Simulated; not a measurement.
# AlEr3, r2SCAN: a self-consistent calculation at fixed positions

Program: an electronic-structure code (development build), plane waves with its own PAW datasets. The cell is a known structure type with other elements put in, then strained and with its atoms displaced. It was generated, and needn't be a real material.

## Input

Lengths are in Å, energies in eV and positions fractional. Keys for the starting density, mixing and convergence are left out.

```yaml
crystal:
  lattice:
    - [4.924253, 0.088446, -0.169463]
    - [0.088446, 5.016786, 0.101205]
    - [-0.169463, 0.101205, 5.083822]
  atoms:
    - { symbol: Al, position: [0.98298, 0.002648, 0.987887] }
    - { symbol: Er, position: [0.994176, 0.494878, 0.494713] }
    - { symbol: Er, position: [0.516833, 0.990056, 0.528032] }
    - { symbol: Er, position: [0.505731, 0.510157, 0.001838] }
kpoints:
  mp_grid: { grid: [4, 4, 4], shift: [0.0, 0.5, 0.0] }
magnetization:
  spin_polarized: false
scf:
  occupations: { method: fermi_dirac, width: 0.0601 }
  lower_state_search: standard
hamiltonian:
  pseudopotentials: { kind: paw }
  xc: r2scan
basis:
  ecutwfc: 500
```

## Result

- Free energy: -36830.5522 eV per cell, -9207.6380 eV per atom (its zero depends on the PAW datasets)
- Energy extrapolated to zero smearing: -36830.2552 eV per cell
- Valence electrons: 69
- k-points at the start of the run: 32
- Spin: not polarised

Electrons near each atom are the smooth valence density's integral over a sphere (radii in Å: Al 1.40, Er 1.40). The spheres may overlap, only waves up to 11 Å⁻¹ are summed, and the values aren't ionic charges.

| Atom | Electrons |
|---|---|
| Al 1 | 1.79 |
| Er 2 | 19.92 |
| Er 3 | 19.93 |
| Er 4 | 19.92 |

Long-wave Fourier components of the smooth valence density, as its integral over the cell times exp(-iG·r), in electrons:

| h k l | d, Å | Re | Im |
|---|---|---|---|
| 0 0 1 | 5.072 | -16.4 | 2.58 |
| 0 1 0 | 5.011 | -16.7 | 1.71 |
| 1 0 0 | 4.913 | -16.5 | 3.48 |
| 1 0 -1 | 3.657 | -15.2 | 1.51 |
| 0 1 1 | 3.642 | -15.0 | 4.17 |
| 1 1 0 | 3.576 | -15.1 | -1.91 |
| 0 1 -1 | 3.492 | -14.5 | -3.02 |
| 1 -1 0 | 3.444 | -14.6 | 3.11 |
| 1 0 1 | 3.413 | -15.4 | -4.52 |
| 1 -1 -1 | 2.957 | 43.4 | 0.30 |
| 1 1 -1 | 2.951 | 43.2 | 1.15 |
| 1 1 1 | 2.895 | 42.3 | -3.13 |
| 1 -1 1 | 2.752 | 40.4 | -3.83 |
| 0 0 2 | 2.536 | 38.1 | -3.88 |

This state isn't known to be the ground state.
